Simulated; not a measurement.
# P11Ag3, PBE: a self-consistent calculation at fixed positions

Program: an electronic-structure code (development build), plane waves with its own PAW datasets. The cell is a slab in vacuum. It was generated, and needn't be a real material.

## Input

Lengths are in Å, energies in eV and positions fractional. Keys for the starting density, mixing and convergence are left out.

```yaml
crystal:
  lattice:
    - [6.570005, 0.0, 0.0]
    - [3.301038, -6.582871, 0.0]
    - [0.0, 0.0, 17.956886]
  atoms:
    - { symbol: P, position: [0.839137, 0.50589, 0.312912] }
    - { symbol: P, position: [0.663038, 0.895398, 0.125853] }
    - { symbol: P, position: [0.472171, 0.094451, 0.190075] }
    - { symbol: P, position: [0.322108, 0.450541, 0.028999] }
    - { symbol: Ag, position: [0.303397, 0.022257, 0.320096] }
    - { symbol: P, position: [0.188735, 0.282698, 0.124838] }
    - { symbol: P, position: [0.507109, 0.4878, 0.28561] }
    - { symbol: P, position: [0.371099, 0.809978, 0.133845] }
    - { symbol: Ag, position: [0.988936, 0.592579, 0.196475] }
    - { symbol: Ag, position: [0.033836, 0.061319, 0.057126] }
    - { symbol: P, position: [0.704171, 0.272264, 0.178637] }
    - { symbol: P, position: [0.645008, 0.468067, 0.10527] }
    - { symbol: P, position: [0.232545, 0.80291, 0.234867] }
    - { symbol: P, position: [0.728579, 0.961373, 0.028115] }
kpoints:
  mp_grid: { grid: [3, 3, 1], shift: [0.0, 0.5, 0.0] }
magnetization:
  spin_polarized: false
scf:
  occupations: { method: fermi_dirac }
  lower_state_search: "off"
hamiltonian:
  pseudopotentials: { kind: paw }
  xc: pbe
basis:
  ecutwfc: 420
```

## Result

- Free energy: -31074.9340 eV per cell, -2219.6381 eV per atom (its zero depends on the PAW datasets)
- Energy extrapolated to zero smearing: -31074.8328 eV per cell
- Valence electrons: 112
- k-points at the start of the run: 5
- Spin: not polarised

Electrons near each atom are the smooth valence density's integral over a sphere (radii in Å: P 1.39, Ag 1.40). The spheres may overlap, only waves up to 11 Å⁻¹ are summed, and the values aren't ionic charges.

| Atom | Electrons |
|---|---|
| P 1 | 4.20 |
| P 2 | 5.65 |
| P 3 | 5.32 |
| P 4 | 3.98 |
| Ag 5 | 17.90 |
| P 6 | 4.66 |
| P 7 | 4.35 |
| P 8 | 4.89 |
| Ag 9 | 18.09 |
| Ag 10 | 18.03 |
| P 11 | 4.94 |
| P 12 | 4.89 |
| P 13 | 4.74 |
| P 14 | 4.67 |

Long-wave Fourier components of the smooth valence density, as its integral over the cell times exp(-iG·r), in electrons:

| h k l | d, Å | Re | Im |
|---|---|---|---|
| 0 0 1 | 17.957 | 40.7 | -79.4 |
| 0 0 2 | 8.978 | -20.6 | -32.1 |
| 0 1 0 | 6.583 | 14.5 | -0.78 |
| 0 1 1 | 6.181 | 9.66 | -7.51 |
| 0 1 -1 | 6.181 | 2.47 | 0.54 |
| 0 0 3 | 5.986 | 4.25 | -6.05 |
| 1 1 0 | 5.884 | -6.56 | -15.8 |
| 1 0 0 | 5.873 | 14.0 | -15.1 |
| 1 1 1 | 5.592 | -3.54 | 18.1 |
| 1 1 -1 | 5.592 | 22.2 | -7.13 |
| 1 0 1 | 5.582 | 2.77 | -2.65 |
| 1 0 -1 | 5.582 | 28.0 | 11.0 |
| 0 1 2 | 5.309 | 14.6 | -5.49 |
| 0 1 -2 | 5.309 | 12.6 | -15.5 |

This state isn't known to be the ground state.
